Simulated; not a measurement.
# BiDyAu, PBE: a self-consistent calculation at fixed positions

Program: an electronic-structure code (development build), plane waves with its own PAW datasets. The cell is a known structure type with other elements put in, then strained and with its atoms displaced. It was generated, and needn't be a real material.

## Input

Lengths are in Å, energies in eV and positions fractional. Keys for the starting density, mixing and convergence are left out.

```yaml
crystal:
  lattice:
    - [-0.022824, 3.326791, 3.385043]
    - [3.445863, -0.12889, 3.491109]
    - [3.269059, 3.256053, 0.047915]
  atoms:
    - { symbol: Bi, position: [0.058869, 0.916248, 0.969237] }
    - { symbol: Dy, position: [0.566628, 0.485461, 0.407474] }
    - { symbol: Au, position: [0.245831, 0.244973, 0.225217] }
kpoints:
  mp_grid: { grid: [5, 5, 5], shift: [0.0, 0.5, 0.0] }
magnetization:
  spin_polarized: false
scf:
  occupations: { method: fermi_dirac }
  lower_state_search: "off"
hamiltonian:
  pseudopotentials: { kind: paw }
  xc: pbe
basis:
  ecutwfc: 420
```

## Result

- Free energy: -36149.3303 eV per cell, -12049.7768 eV per atom (its zero depends on the PAW datasets)
- Energy extrapolated to zero smearing: -36148.9351 eV per cell
- Valence electrons: 54
- k-points at the start of the run: 63
- Spin: not polarised

Electrons near each atom are the smooth valence density's integral over a sphere (radii in Å: Bi 1.40, Dy 1.40, Au 1.40). The spheres may overlap, only waves up to 11 Å⁻¹ are summed, and the values aren't ionic charges.

| Atom | Electrons |
|---|---|
| Bi 1 | 13.00 |
| Dy 2 | 18.02 |
| Au 3 | 18.05 |

Long-wave Fourier components of the smooth valence density, as its integral over the cell times exp(-iG·r), in electrons:

| h k l | d, Å | Re | Im |
|---|---|---|---|
| 0 1 0 | 4.061 | -5.68 | -10.6 |
| 1 0 0 | 3.896 | -3.83 | -11.7 |
| 1 1 1 | 3.858 | -7.93 | 13.4 |
| 0 0 1 | 3.786 | -0.46 | -19.9 |
| 1 1 0 | 3.411 | 8.97 | -3.79 |
| 0 1 1 | 3.362 | 4.76 | 12.0 |
| 1 0 1 | 3.351 | 9.56 | -1.67 |
| 1 2 1 | 2.450 | 23.3 | 10.6 |
| 1 -1 0 | 2.446 | 22.6 | -9.99 |
| 0 1 -1 | 2.409 | 24.2 | -4.25 |
| 2 1 1 | 2.373 | 24.9 | 0.33 |
| 1 0 -1 | 2.343 | 19.2 | -12.9 |
| 1 1 2 | 2.307 | 19.8 | 13.6 |
| 1 2 0 | 2.097 | -5.98 | 12.7 |

This state isn't known to be the ground state.
